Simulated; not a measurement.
# Y2I2O2, r2SCAN: a self-consistent calculation at fixed positions

Program: an electronic-structure code (development build), plane waves with its own PAW datasets. The cell is a known structure type with other elements put in, then strained and with its atoms displaced. It was generated, and needn't be a real material.

## Input

Lengths are in Å, energies in eV and positions fractional. Keys for the starting density, mixing and convergence are left out.

```yaml
crystal:
  lattice:
    - [4.594017, -0.006888, 0.00168]
    - [-2.302973, 3.975343, -0.003727]
    - [-2.296211, 1.321883, 7.606582]
  atoms:
    - { symbol: "Y", position: [0.240757, 0.762264, 0.73421] }
    - { symbol: "Y", position: [0.75347, 0.255108, 0.294849] }
    - { symbol: I, position: [0.343526, 0.596764, 0.114202] }
    - { symbol: I, position: [0.594842, 0.340969, 0.871634] }
    - { symbol: O, position: [0.128246, 0.89355, 0.358827] }
    - { symbol: O, position: [0.894889, 0.131287, 0.649844] }
kpoints:
  mp_grid: { grid: [5, 5, 3], shift: [0.5, 0.5, 0.0] }
magnetization:
  spin_polarized: false
scf:
  occupations: { method: fermi_dirac }
  lower_state_search: "off"
hamiltonian:
  pseudopotentials: { kind: paw }
  xc: r2scan
basis:
  ecutwfc: 500
```

## Result

- Free energy: -23916.9576 eV per cell, -3986.1596 eV per atom (its zero depends on the PAW datasets)
- Energy extrapolated to zero smearing: -23916.9576 eV per cell
- Valence electrons: 68
- k-points at the start of the run: 38
- Spin: not polarised

Electrons near each atom are the smooth valence density's integral over a sphere (radii in Å: Y 1.40, I 1.40, O 0.95). The spheres may overlap, only waves up to 11 Å⁻¹ are summed, and the values aren't ionic charges.

| Atom | Electrons |
|---|---|
| Y 1 | 8.79 |
| Y 2 | 8.64 |
| I 3 | 15.39 |
| I 4 | 15.42 |
| O 5 | 5.51 |
| O 6 | 5.52 |

Long-wave Fourier components of the smooth valence density, as the integral over the cell of the density times exp(-iG·r), in electrons:

| h k l | d, Å | Re | Im |
|---|---|---|---|
| 0 0 1 | 7.608 | 11.6 | 1.54 |
| 1 -1 -1 | 3.922 | -7.92 | 1.37 |
| 0 1 0 | 3.914 | -8.70 | -3.91 |
| 1 0 0 | 3.913 | -8.62 | -3.94 |
| 0 0 2 | 3.804 | -13.5 | 2.43 |
| 1 -1 0 | 3.761 | -12.5 | -0.94 |
| 1 0 -1 | 3.751 | -12.3 | -1.47 |
| 0 1 1 | 3.749 | -11.8 | 1.71 |
| 1 -1 -2 | 3.264 | -20.8 | 4.21 |
| 0 1 -1 | 3.262 | -20.0 | -2.39 |
| 1 0 1 | 3.260 | -19.6 | -5.02 |
| 1 -1 1 | 3.003 | 8.49 | 0.65 |
| 1 0 -2 | 2.997 | 9.33 | 2.29 |
| 0 1 2 | 2.994 | 9.19 | 4.07 |

This state isn't known to be the ground state.
